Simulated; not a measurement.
# Cd2In4S8, r2SCAN: a self-consistent calculation at fixed positions

Program: an electronic-structure code (development build), plane waves with its own PAW datasets. The cell is a slab in vacuum. It was generated, and needn't be a real material.

## Input

Lengths are in Å, energies in eV and positions fractional. Keys for the starting density, mixing and convergence are left out.

```yaml
crystal:
  lattice:
    - [7.53164, 0.0, 0.0]
    - [0.118299, 7.468082, 0.0]
    - [0.0, 0.0, 17.107665]
  atoms:
    - { symbol: Cd, position: [0.815178, 0.191096, 0.130143] }
    - { symbol: Cd, position: [0.825255, 0.692875, 0.280368] }
    - { symbol: In, position: [0.321187, 0.938802, 0.197797] }
    - { symbol: In, position: [0.056159, 0.693712, 0.040872] }
    - { symbol: In, position: [0.538455, 0.69038, 0.035237] }
    - { symbol: In, position: [0.32277, 0.461415, 0.201018] }
    - { symbol: S, position: [0.28618, 0.469105, 0.046604] }
    - { symbol: S, position: [0.062503, 0.173763, 0.200223] }
    - { symbol: S, position: [0.047621, 0.681408, 0.194722] }
    - { symbol: S, position: [0.797125, 0.483462, 0.03303] }
    - { symbol: S, position: [0.530733, 0.700685, 0.189218] }
    - { symbol: S, position: [0.84117, 0.933527, 0.039497] }
    - { symbol: S, position: [0.323396, 0.921383, 0.053391] }
    - { symbol: S, position: [0.545035, 0.216502, 0.192706] }
kpoints:
  mp_grid: { grid: [3, 3, 1], shift: [0.5, 0.0, 0.0] }
magnetization:
  spin_polarized: false
scf:
  occupations: { method: fermi_dirac }
  lower_state_search: "off"
hamiltonian:
  pseudopotentials: { kind: paw }
  xc: r2scan
basis:
  ecutwfc: 500
```

## Result

- Free energy: -46233.1237 eV per cell, -3302.3660 eV per atom (its zero depends on the PAW datasets)
- Energy extrapolated to zero smearing: -46233.0582 eV per cell
- Valence electrons: 140
- k-points at the start of the run: 5
- Spin: not polarised

Electrons near each atom are the smooth valence density's integral over a sphere (radii in Å: Cd 1.40, In 1.40, S 1.32). The spheres may overlap, only waves up to 11 Å⁻¹ are summed, and the values aren't ionic charges.

| Atom | Electrons |
|---|---|
| Cd 1 | 18.99 |
| Cd 2 | 18.70 |
| In 3 | 11.45 |
| In 4 | 11.54 |
| In 5 | 11.48 |
| In 6 | 11.42 |
| S 7 | 5.37 |
| S 8 | 5.39 |
| S 9 | 5.45 |
| S 10 | 5.30 |
| S 11 | 5.46 |
| S 12 | 5.32 |
| S 13 | 5.41 |
| S 14 | 5.42 |

Long-wave Fourier components of the smooth valence density, as its integral over the cell times exp(-iG·r), in electrons:

| h k l | d, Å | Re | Im |
|---|---|---|---|
| 0 0 1 | 17.108 | 73.2 | -92.0 |
| 0 0 2 | 8.554 | -14.6 | -62.3 |
| 1 0 0 | 7.531 | 5.94 | 9.89 |
| 0 1 0 | 7.468 | -9.57 | 25.8 |
| 1 0 1 | 6.893 | 6.64 | -3.59 |
| 1 0 -1 | 6.893 | -6.00 | 4.60 |
| 0 1 1 | 6.844 | 8.18 | 13.2 |
| 0 1 -1 | 6.844 | -14.6 | 5.37 |
| 0 0 3 | 5.703 | -8.96 | -2.40 |
| 1 0 2 | 5.652 | -4.24 | 2.53 |
| 1 0 -2 | 5.652 | 3.72 | -1.50 |
| 0 1 2 | 5.626 | -11.8 | 0.28 |
| 0 1 -2 | 5.626 | 7.98 | 10.1 |
| 1 1 0 | 5.345 | 3.93 | 1.21 |

This state isn't known to be the ground state.
